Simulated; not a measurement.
# CrTe6K2Na, PBE: a self-consistent calculation at fixed positions

Program: an electronic-structure code (development build), plane waves with its own PAW datasets. The cell is a known structure type with other elements put in, at an estimated volume. It was generated, and needn't be a real material.

## Input

Lengths are in Å, energies in eV and positions fractional. Keys for the starting density, mixing and convergence are left out.

```yaml
crystal:
  lattice:
    - [0.0, 5.060914, 5.060914]
    - [5.060914, 0.0, 5.060914]
    - [5.060914, 5.060914, 0.0]
  atoms:
    - { symbol: Cr, position: [0.0, 0.0, 0.0] }
    - { symbol: Te, position: [0.7707, 0.2293, 0.2293] }
    - { symbol: Te, position: [0.2293, 0.7707, 0.2293] }
    - { symbol: Te, position: [0.2293, 0.7707, 0.7707] }
    - { symbol: Te, position: [0.7707, 0.2293, 0.7707] }
    - { symbol: Te, position: [0.2293, 0.2293, 0.7707] }
    - { symbol: Te, position: [0.7707, 0.7707, 0.2293] }
    - { symbol: K, position: [0.25, 0.25, 0.25] }
    - { symbol: K, position: [0.75, 0.75, 0.75] }
    - { symbol: Na, position: [0.5, 0.5, 0.5] }
kpoints:
  mp_grid: { grid: [3, 3, 3], shift: [0.0, 0.0, 0.0] }
magnetization:
  spin_polarized: false
scf:
  occupations: { method: fermi_dirac }
  lower_state_search: "off"
hamiltonian:
  pseudopotentials: { kind: paw }
  xc: pbe
basis:
  ecutwfc: 420
```

## Result

- Free energy: -49817.5095 eV per cell, -4981.7509 eV per atom (its zero depends on the PAW datasets)
- Energy extrapolated to zero smearing: -49817.3082 eV per cell
- Valence electrons: 137
- k-points at the start of the run: 4
- Spin: not polarised

Electrons near each atom are the smooth valence density's integral over a sphere (radii in Å: Cr 1.40, Te 1.40, K 1.40, Na 1.40). The spheres may overlap, only waves up to 11 Å⁻¹ are summed, and the values aren't ionic charges.

| Atom | Electrons |
|---|---|
| Cr 1 | 14.95 |
| Te 2 | 14.25 |
| Te 3 | 14.25 |
| Te 4 | 14.25 |
| Te 5 | 14.25 |
| Te 6 | 14.25 |
| Te 7 | 14.25 |
| K 8 | 7.86 |
| K 9 | 7.86 |
| Na 10 | 8.68 |

Long-wave Fourier components of the smooth valence density, as its integral over the cell times exp(-iG·r), in electrons:

| h k l | d, Å | Re | Im |
|---|---|---|---|
| 0 0 1 | 5.844 | 14.9 | 0.00 |
| 0 1 0 | 5.844 | 14.9 | 0.00 |
| 1 0 0 | 5.844 | 14.9 | 0.00 |
| 1 1 1 | 5.844 | 14.9 | 0.00 |
| 0 1 1 | 5.061 | 32.6 | 0.00 |
| 1 0 1 | 5.061 | 32.6 | 0.00 |
| 1 1 0 | 5.061 | 32.6 | 0.00 |
| 0 1 -1 | 3.579 | 9.02 | 0.00 |
| 1 0 -1 | 3.579 | 9.02 | 0.00 |
| 1 1 2 | 3.579 | 9.02 | 0.00 |
| 1 -1 0 | 3.579 | 9.02 | 0.00 |
| 1 2 1 | 3.579 | 9.02 | 0.00 |
| 2 1 1 | 3.579 | 9.02 | 0.00 |
| 0 1 2 | 3.052 | 0.75 | 0.00 |

This state isn't known to be the ground state.
